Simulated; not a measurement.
# Y8S8, PBE: a self-consistent calculation at fixed positions

Program: an electronic-structure code (development build), plane waves with its own PAW datasets. The cell is strained, with displaced atoms. It was generated, and needn't be a real material.

## Input

Lengths are in Å, energies in eV and positions fractional. Keys for the starting density, mixing and convergence are left out.

```yaml
crystal:
  lattice:
    - [-0.132343, 5.475347, 5.387328]
    - [8.344076, -2.847711, -0.088478]
    - [5.473539, 5.427886, -0.084882]
  atoms:
    - { symbol: "Y", position: [0.502378, 0.25595, 0.131357] }
    - { symbol: "Y", position: [0.493822, 0.240822, 0.626072] }
    - { symbol: "Y", position: [0.985052, 0.746808, 0.377215] }
    - { symbol: "Y", position: [0.990247, 0.744719, 0.884388] }
    - { symbol: "Y", position: [0.994881, 0.222271, 0.124191] }
    - { symbol: "Y", position: [0.973577, 0.254228, 0.607034] }
    - { symbol: "Y", position: [0.514609, 0.757132, 0.369567] }
    - { symbol: "Y", position: [0.512692, 0.765606, 0.871303] }
    - { symbol: S, position: [0.990795, 0.998502, 0.001796] }
    - { symbol: S, position: [0.986361, 0.000965, 0.518523] }
    - { symbol: S, position: [0.499817, 0.496597, 0.236734] }
    - { symbol: S, position: [0.514198, 0.501054, 0.750274] }
    - { symbol: S, position: [0.488683, 0.986302, 0.016424] }
    - { symbol: S, position: [0.50671, 0.030219, 0.490502] }
    - { symbol: S, position: [0.023142, 0.508529, 0.228227] }
    - { symbol: S, position: [0.992106, 0.483854, 0.751641] }
kpoints:
  mp_grid: { grid: [4, 3, 4], shift: [0.0, 0.5, 0.5] }
magnetization:
  spin_polarized: false
scf:
  occupations: { method: fermi_dirac }
  lower_state_search: "off"
hamiltonian:
  pseudopotentials: { kind: paw }
  xc: pbe
basis:
  ecutwfc: 420
```

## Result

- Free energy: -38036.8725 eV per cell, -2377.3045 eV per atom (its zero depends on the PAW datasets)
- Energy extrapolated to zero smearing: -38036.7549 eV per cell
- Valence electrons: 136
- k-points at the start of the run: 24
- Spin: not polarised

Electrons near each atom are the smooth valence density's integral over a sphere (radii in Å: Y 1.40, S 1.32). The spheres may overlap, only waves up to 11 Å⁻¹ are summed, and the values aren't ionic charges.

| Atom | Electrons |
|---|---|
| Y 1 | 9.05 |
| Y 2 | 9.03 |
| Y 3 | 9.02 |
| Y 4 | 8.99 |
| Y 5 | 9.03 |
| Y 6 | 9.08 |
| Y 7 | 8.98 |
| Y 8 | 9.07 |
| S 9 | 5.60 |
| S 10 | 5.58 |
| S 11 | 5.55 |
| S 12 | 5.53 |
| S 13 | 5.55 |
| S 14 | 5.58 |
| S 15 | 5.55 |
| S 16 | 5.50 |

Long-wave Fourier components of the smooth valence density, as its integral over the cell times exp(-iG·r), in electrons:

| h k l | d, Å | Re | Im |
|---|---|---|---|
| 0 1 1 | 6.664 | 0.05 | 2.11 |
| 1 0 1 | 6.549 | -1.34 | -1.10 |
| 1 -1 0 | 6.413 | 0.81 | 0.01 |
| 0 1 0 | 6.342 | 2.27 | -0.73 |
| 1 0 0 | 5.405 | -0.14 | 4.78 |
| 0 0 1 | 5.023 | 0.61 | -1.37 |
| 1 1 1 | 4.941 | 2.57 | -1.31 |
| 0 2 1 | 4.259 | -0.51 | 2.22 |
| 1 -1 1 | 4.249 | 1.86 | -1.34 |
| 1 -2 0 | 3.949 | 0.64 | 0.34 |
| 1 1 2 | 3.853 | 0.51 | -5.41 |
| 1 -2 -1 | 3.770 | -2.06 | 4.12 |
| 1 -1 -1 | 3.713 | 0.60 | 1.32 |
| 2 -1 1 | 3.708 | 2.64 | -3.34 |

This state isn't known to be the ground state.
